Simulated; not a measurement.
# SBeO4, r2SCAN: a self-consistent calculation at fixed positions

Program: an electronic-structure code (development build), plane waves with its own PAW datasets. The cell is strained, with displaced atoms. It was generated, and needn't be a real material.

## Input

Lengths are in Å, energies in eV and positions fractional. Keys for the starting density, mixing and convergence are left out.

```yaml
crystal:
  lattice:
    - [0.015137, 4.474677, -0.006621]
    - [4.543154, 0.015137, 0.025068]
    - [2.259884, 2.249995, -3.609806]
  atoms:
    - { symbol: S, position: [0.004049, 0.991418, 0.997056] }
    - { symbol: Be, position: [0.769493, 0.216076, 0.497727] }
    - { symbol: O, position: [0.357352, 0.001194, 0.736983] }
    - { symbol: O, position: [0.003692, 0.107208, 0.251883] }
    - { symbol: O, position: [0.886727, 0.259689, 0.735899] }
    - { symbol: O, position: [0.752203, 0.627508, 0.263705] }
kpoints:
  mp_grid: { grid: [5, 5, 5], shift: [0.5, 0.5, 0.0] }
magnetization:
  spin_polarized: false
scf:
  occupations: { method: fermi_dirac }
  lower_state_search: "off"
hamiltonian:
  pseudopotentials: { kind: paw }
  xc: r2scan
basis:
  ecutwfc: 500
```

## Result

- Free energy: -3274.0304 eV per cell, -545.6717 eV per atom (its zero depends on the PAW datasets)
- Energy extrapolated to zero smearing: -3274.0304 eV per cell
- Valence electrons: 32
- k-points at the start of the run: 63
- Spin: not polarised

Electrons near each atom are the smooth valence density's integral over a sphere (radii in Å: S 1.32, Be 1.31, O 0.95). The spheres may overlap, only waves up to 11 Å⁻¹ are summed, and the values aren't ionic charges.

| Atom | Electrons |
|---|---|
| S 1 | 9.08 |
| Be 2 | 5.16 |
| O 3 | 6.03 |
| O 4 | 6.00 |
| O 5 | 5.90 |
| O 6 | 5.92 |

Long-wave Fourier components of the smooth valence density, as the integral over the cell of the density times exp(-iG·r), in electrons:

| h k l | d, Å | Re | Im |
|---|---|---|---|
| 0 1 0 | 3.867 | 8.41 | -5.19 |
| 0 1 1 | 3.829 | 8.26 | 5.38 |
| 1 0 1 | 3.811 | 8.32 | -5.58 |
| 1 0 0 | 3.801 | 8.90 | 4.93 |
| 0 0 1 | 3.619 | 0.87 | 0.02 |
| 1 1 1 | 3.199 | 3.23 | 0.71 |
| 1 -1 0 | 3.177 | 2.75 | -0.78 |
| 1 1 0 | 2.403 | 1.62 | -10.9 |
| 1 -1 1 | 2.399 | 1.60 | -10.7 |
| 1 1 2 | 2.390 | 0.90 | 10.5 |
| 1 -1 -1 | 2.376 | 1.67 | 10.5 |
| 0 2 1 | 2.271 | -5.98 | -0.04 |
| 2 0 1 | 2.237 | -5.28 | -1.00 |
| 0 1 -1 | 2.140 | -2.87 | -2.58 |

This state isn't known to be the ground state.
